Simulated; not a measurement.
# Pd3PtTl2Y3, PBE: a self-consistent calculation at fixed positions

Program: an electronic-structure code (development build), plane waves with its own PAW datasets. The cell is a crystal's, with a point defect. It was generated, and needn't be a real material.

## Input

Lengths are in Å, energies in eV and positions fractional. Keys for the starting density, mixing and convergence are left out.

```yaml
crystal:
  lattice:
    - [3.983409, 6.608053, 0.066148]
    - [-3.967621, 6.598938, 0.064217]
    - [0.000935, 0.036438, 3.674549]
  atoms:
    - { symbol: Pd, position: [0.000308, 0.998616, 0.49986] }
    - { symbol: Pt, position: [0.252021, 0.719257, 0.98012] }
    - { symbol: Tl, position: [0.719099, 0.00061, 0.9766] }
    - { symbol: Tl, position: [0.981158, 0.259975, 0.01083] }
    - { symbol: Pd, position: [0.343434, 0.307274, 0.058189] }
    - { symbol: Pd, position: [0.655482, 0.674343, 0.013998] }
    - { symbol: "Y", position: [0.578886, 0.390601, 0.469271] }
    - { symbol: "Y", position: [0.401385, 0.999566, 0.453571] }
    - { symbol: "Y", position: [0.004664, 0.599306, 0.492266] }
kpoints:
  mp_grid: { grid: [3, 3, 5], shift: [0.0, 0.0, 0.5] }
magnetization:
  spin_polarized: false
scf:
  occupations: { method: fermi_dirac }
  lower_state_search: "off"
hamiltonian:
  pseudopotentials: { kind: paw }
  xc: pbe
basis:
  ecutwfc: 420
```

## Result

- Free energy: -67881.8060 eV per cell, -7542.4229 eV per atom (its zero depends on the PAW datasets)
- Energy extrapolated to zero smearing: -67881.7116 eV per cell
- Valence electrons: 131
- k-points at the start of the run: 23
- Spin: not polarised

Electrons near each atom are the smooth valence density's integral over a sphere (radii in Å: Pd 1.40, Pt 1.40, Tl 1.40, Y 1.40). The spheres may overlap, only waves up to 11 Å⁻¹ are summed, and the values aren't ionic charges.

| Atom | Electrons |
|---|---|
| Pd 1 | 17.39 |
| Pt 2 | 16.86 |
| Tl 3 | 11.52 |
| Tl 4 | 11.47 |
| Pd 5 | 17.46 |
| Pd 6 | 17.31 |
| Y 7 | 8.88 |
| Y 8 | 8.94 |
| Y 9 | 8.82 |

Long-wave Fourier components of the smooth valence density, as its integral over the cell times exp(-iG·r), in electrons:

| h k l | d, Å | Re | Im |
|---|---|---|---|
| 1 0 0 | 6.819 | 0.57 | -5.15 |
| 0 1 0 | 6.804 | 5.23 | 3.56 |
| 1 1 0 | 6.603 | 7.65 | 3.73 |
| 1 -1 0 | 3.975 | 16.2 | 4.42 |
| 2 1 0 | 3.855 | 27.4 | -10.5 |
| 1 2 0 | 3.847 | 17.8 | 8.82 |
| 0 0 1 | 3.674 | 22.9 | -7.19 |
| 2 0 0 | 3.409 | 2.52 | -0.59 |
| 0 2 0 | 3.402 | -6.44 | -5.26 |
| 2 2 0 | 3.301 | 7.00 | 1.48 |
| 1 0 1 | 3.249 | -19.0 | 2.28 |
| 0 1 1 | 3.246 | -19.6 | 6.47 |
| 1 1 1 | 3.238 | -11.0 | 3.84 |
| 1 0 -1 | 3.220 | -13.3 | -6.43 |

This state isn't known to be the ground state.
